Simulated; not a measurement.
# O8Be6Sr2, a composed functional: a self-consistent calculation at fixed positions

Program: an electronic-structure code (development build), plane waves with its own PAW datasets. The cell matches entry 2106976 of the Crystallography Open Database, at 0.983 times its volume per atom.

## Input

Lengths are in Å, energies in eV and positions fractional. Keys for the starting density, mixing and convergence are left out.

```yaml
crystal:
  lattice:
    - [4.570058, 0.0, 0.0]
    - [-2.285029, 3.957787, 0.0]
    - [0.0, 0.0, 8.879402]
  atoms:
    - { symbol: O, position: [0.66667, 0.33333, 0.25] }
    - { symbol: O, position: [0.33333, 0.66667, 0.75] }
    - { symbol: Be, position: [0.0, 0.0, 0.0] }
    - { symbol: Be, position: [0.0, 0.0, 0.5] }
    - { symbol: O, position: [0.66629, 0.0, 0.0] }
    - { symbol: O, position: [0.33371, 0.33371, 0.5] }
    - { symbol: O, position: [0.0, 0.66629, 0.0] }
    - { symbol: O, position: [0.66629, 0.0, 0.5] }
    - { symbol: O, position: [0.33371, 0.33371, 0.0] }
    - { symbol: O, position: [0.0, 0.66629, 0.5] }
    - { symbol: Sr, position: [0.33333, 0.66667, 0.25] }
    - { symbol: Sr, position: [0.66667, 0.33333, 0.75] }
    - { symbol: Be, position: [0.33333, 0.66667, 0.57075] }
    - { symbol: Be, position: [0.33334, 0.66667, 0.92925] }
    - { symbol: Be, position: [0.66667, 0.33333, 0.07075] }
    - { symbol: Be, position: [0.66667, 0.33334, 0.42925] }
kpoints:
  mp_grid: { grid: [5, 5, 2], shift: [0.0, 0.0, 0.5] }
magnetization:
  spin_polarized: false
scf:
  occupations: { method: fermi_dirac, width: 0.0209 }
  lower_state_search: "off"
hamiltonian:
  pseudopotentials: { kind: paw }
  xc: { exchange: r2scan, correlation: pbesol }
basis:
  ecutwfc: 500
```

## Result

- Free energy: -12274.2733 eV per cell, -767.1421 eV per atom (its zero depends on the PAW datasets)
- Energy extrapolated to zero smearing: -12274.2733 eV per cell
- Valence electrons: 80
- k-points at the start of the run: 5
- Spin: not polarised

Electrons near each atom are the smooth valence density's integral over a sphere (radii in Å: O 0.95, Be 1.31, Sr 1.40). The spheres may overlap, only waves up to 11 Å⁻¹ are summed, and the values aren't ionic charges.

| Atom | Electrons |
|---|---|
| O 1 | 5.87 |
| O 2 | 5.87 |
| Be 3 | 5.05 |
| Be 4 | 5.05 |
| O 5 | 5.96 |
| O 6 | 5.96 |
| O 7 | 5.96 |
| O 8 | 5.96 |
| O 9 | 5.96 |
| O 10 | 5.96 |
| Sr 11 | 8.07 |
| Sr 12 | 8.07 |
| Be 13 | 4.65 |
| Be 14 | 4.65 |
| Be 15 | 4.65 |
| Be 16 | 4.65 |

Long-wave Fourier components of the smooth valence density, as its integral over the cell times exp(-iG·r), in electrons:

| h k l | d, Å | Re | Im |
|---|---|---|---|
| 0 0 2 | 4.440 | 13.2 | 0.00 |
| 1 0 0 | 3.958 | -11.6 | 0.00 |
| 1 -1 0 | 3.958 | -11.6 | 0.00 |
| 0 1 0 | 3.958 | -11.6 | 0.00 |
| 0 1 1 | 3.615 | -0.21 | 0.00 |
| 0 1 -1 | 3.615 | 0.21 | 0.00 |
| 1 0 1 | 3.615 | 0.21 | 0.00 |
| 1 0 -1 | 3.615 | -0.21 | 0.00 |
| 1 -1 1 | 3.615 | -0.21 | 0.00 |
| 1 -1 -1 | 3.615 | 0.21 | 0.00 |
| 0 1 2 | 2.954 | 9.64 | 0.00 |
| 0 1 -2 | 2.954 | 9.64 | 0.00 |
| 1 0 2 | 2.954 | 9.64 | 0.00 |
| 1 0 -2 | 2.954 | 9.64 | 0.00 |

This state isn't known to be the ground state.
